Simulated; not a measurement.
# RbBH4, r2SCAN: a self-consistent calculation at fixed positions

Program: an electronic-structure code (development build), plane waves with its own PAW datasets. The cell is strained, with displaced atoms. It was generated, and needn't be a real material.

## Input

Lengths are in Å, energies in eV and positions fractional. Keys for the starting density, mixing and convergence are left out.

```yaml
crystal:
  lattice:
    - [2.735471, 2.658211, 0.044259]
    - [2.642677, -2.561195, 0.028697]
    - [-0.053139, -0.01185, -3.973508]
  atoms:
    - { symbol: Rb, position: [0.982298, 0.988263, 0.015025] }
    - { symbol: B, position: [0.511454, 0.499316, 0.48411] }
    - { symbol: H, position: [0.513758, 0.246238, 0.661388] }
    - { symbol: H, position: [0.481944, 0.747752, 0.686887] }
    - { symbol: H, position: [0.265621, 0.515356, 0.343773] }
    - { symbol: H, position: [0.760471, 0.502067, 0.335597] }
kpoints:
  mp_grid: { grid: [5, 5, 5], shift: [0.0, 0.5, 0.0] }
magnetization:
  spin_polarized: false
scf:
  occupations: { method: fermi_dirac }
  lower_state_search: "off"
hamiltonian:
  pseudopotentials: { kind: paw }
  xc: r2scan
basis:
  ecutwfc: 500
```

## Result

- Free energy: -3499.6376 eV per cell, -583.2729 eV per atom (its zero depends on the PAW datasets)
- Energy extrapolated to zero smearing: -3499.6376 eV per cell
- Valence electrons: 16
- k-points at the start of the run: 63
- Spin: not polarised

Electrons near each atom are the smooth valence density's integral over a sphere (radii in Å: Rb 1.40, B 1.15, H 0.66). The spheres may overlap, only waves up to 11 Å⁻¹ are summed, and the values aren't ionic charges.

| Atom | Electrons |
|---|---|
| Rb 1 | 7.54 |
| B 2 | 3.96 |
| H 3 | 0.83 |
| H 4 | 0.81 |
| H 5 | 0.91 |
| H 6 | 0.87 |

Long-wave Fourier components of the smooth valence density, as its integral over the cell times exp(-iG·r), in electrons:

| h k l | d, Å | Re | Im |
|---|---|---|---|
| 0 0 1 | 3.972 | 1.80 | -0.65 |
| 1 0 0 | 3.812 | 1.65 | 0.72 |
| 0 1 0 | 3.678 | 1.64 | 0.47 |
| 1 0 -1 | 2.782 | 5.62 | 1.78 |
| 1 0 1 | 2.720 | 5.56 | -1.06 |
| 0 1 -1 | 2.719 | 5.53 | -0.61 |
| 1 1 0 | 2.687 | 5.00 | 0.57 |
| 0 1 1 | 2.679 | 5.47 | 1.26 |
| 1 -1 0 | 2.608 | 4.46 | 0.05 |
| 1 1 -1 | 2.254 | 1.59 | 0.69 |
| 1 1 1 | 2.199 | 1.61 | 0.12 |
| 1 -1 -1 | 2.186 | 1.77 | 0.58 |
| 1 -1 1 | 2.175 | 1.67 | -0.18 |
| 0 0 2 | 1.986 | 1.37 | -0.13 |

This state isn't known to be the ground state.
